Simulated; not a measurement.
# C3NH7, r2SCAN: a self-consistent calculation at fixed positions

Program: an electronic-structure code (development build), plane waves with its own PAW datasets. The system is an isolated atom, molecule or cluster in a periodic box.

## Input

Lengths are in Å, energies in eV and positions fractional. Keys for the starting density, mixing and convergence are left out.

```yaml
crystal:
  lattice:
    - [12.076293, 0.0, 0.0]
    - [0.0, 13.839659, 0.0]
    - [0.0, 0.0, 13.828661]
  atoms:
    - { symbol: C, position: [0.526152381, 0.443829647, 0.424435137] }
    - { symbol: C, position: [0.480235196, 0.489786304, 0.498126751] }
    - { symbol: "N", position: [0.423957351, 0.436826806, 0.575124859] }
    - { symbol: C, position: [0.493566785, 0.596462786, 0.504785607] }
    - { symbol: H, position: [0.569869852, 0.483154438, 0.367362559] }
    - { symbol: H, position: [0.518184864, 0.367070631, 0.419289752] }
    - { symbol: H, position: [0.474181968, 0.380729647, 0.591533777] }
    - { symbol: H, position: [0.42066984, 0.48201803, 0.632637441] }
    - { symbol: H, position: [0.444905465, 0.632929369, 0.447235131] }
    - { symbol: H, position: [0.57933016, 0.619054893, 0.495855555] }
    - { symbol: H, position: [0.460145637, 0.622468871, 0.572671499] }
kpoints:
  mp_grid: { grid: [1, 1, 1], shift: [0.0, 0.0, 0.0] }
magnetization:
  spin_polarized: false
scf:
  occupations: { method: gaussian, width: 0.0416 }
  lower_state_search: "off"
hamiltonian:
  pseudopotentials: { kind: paw }
  xc: r2scan
basis:
  ecutwfc: 500
```

## Result

- Free energy: -1252.1114 eV per cell, -113.8283 eV per atom (its zero depends on the PAW datasets)
- Energy extrapolated to zero smearing: -1252.1114 eV per cell
- Valence electrons: 24
- k-points at the start of the run: 1
- Spin: not polarised

Electrons near each atom are the smooth valence density's integral over a sphere (radii in Å: C 1.06, N 1.02, H 0.66). The spheres may overlap, only waves up to 11 Å⁻¹ are summed, and the values aren't ionic charges.

| Atom | Electrons |
|---|---|
| C 1 | 4.67 |
| C 2 | 4.77 |
| N 3 | 5.48 |
| C 4 | 4.68 |
| H 5 | 0.86 |
| H 6 | 0.90 |
| H 7 | 0.98 |
| H 8 | 0.98 |
| H 9 | 0.85 |
| H 10 | 0.88 |
| H 11 | 0.89 |

Long-wave Fourier components of the smooth valence density, as its integral over the cell times exp(-iG·r), in electrons:

| h k l | d, Å | Re | Im |
|---|---|---|---|
| 0 1 0 | 13.840 | -20.7 | -0.89 |
| 0 0 1 | 13.829 | -21.5 | 0.56 |
| 1 0 0 | 12.076 | -22.1 | -2.51 |
| 0 1 1 | 9.782 | 18.6 | -0.13 |
| 0 1 -1 | 9.782 | 18.3 | 0.85 |
| 1 1 0 | 9.099 | 18.5 | 2.91 |
| 1 -1 0 | 9.099 | 19.7 | 1.55 |
| 1 0 1 | 9.096 | 21.9 | 1.91 |
| 1 0 -1 | 9.096 | 17.8 | 2.53 |
| 1 1 1 | 7.601 | -18.4 | -2.58 |
| 1 1 -1 | 7.601 | -14.7 | -1.79 |
| 1 -1 1 | 7.601 | -19.4 | -0.84 |
| 1 -1 -1 | 7.601 | -15.7 | -2.69 |
| 0 2 0 | 6.920 | 12.7 | 2.38 |

This state isn't known to be the ground state.
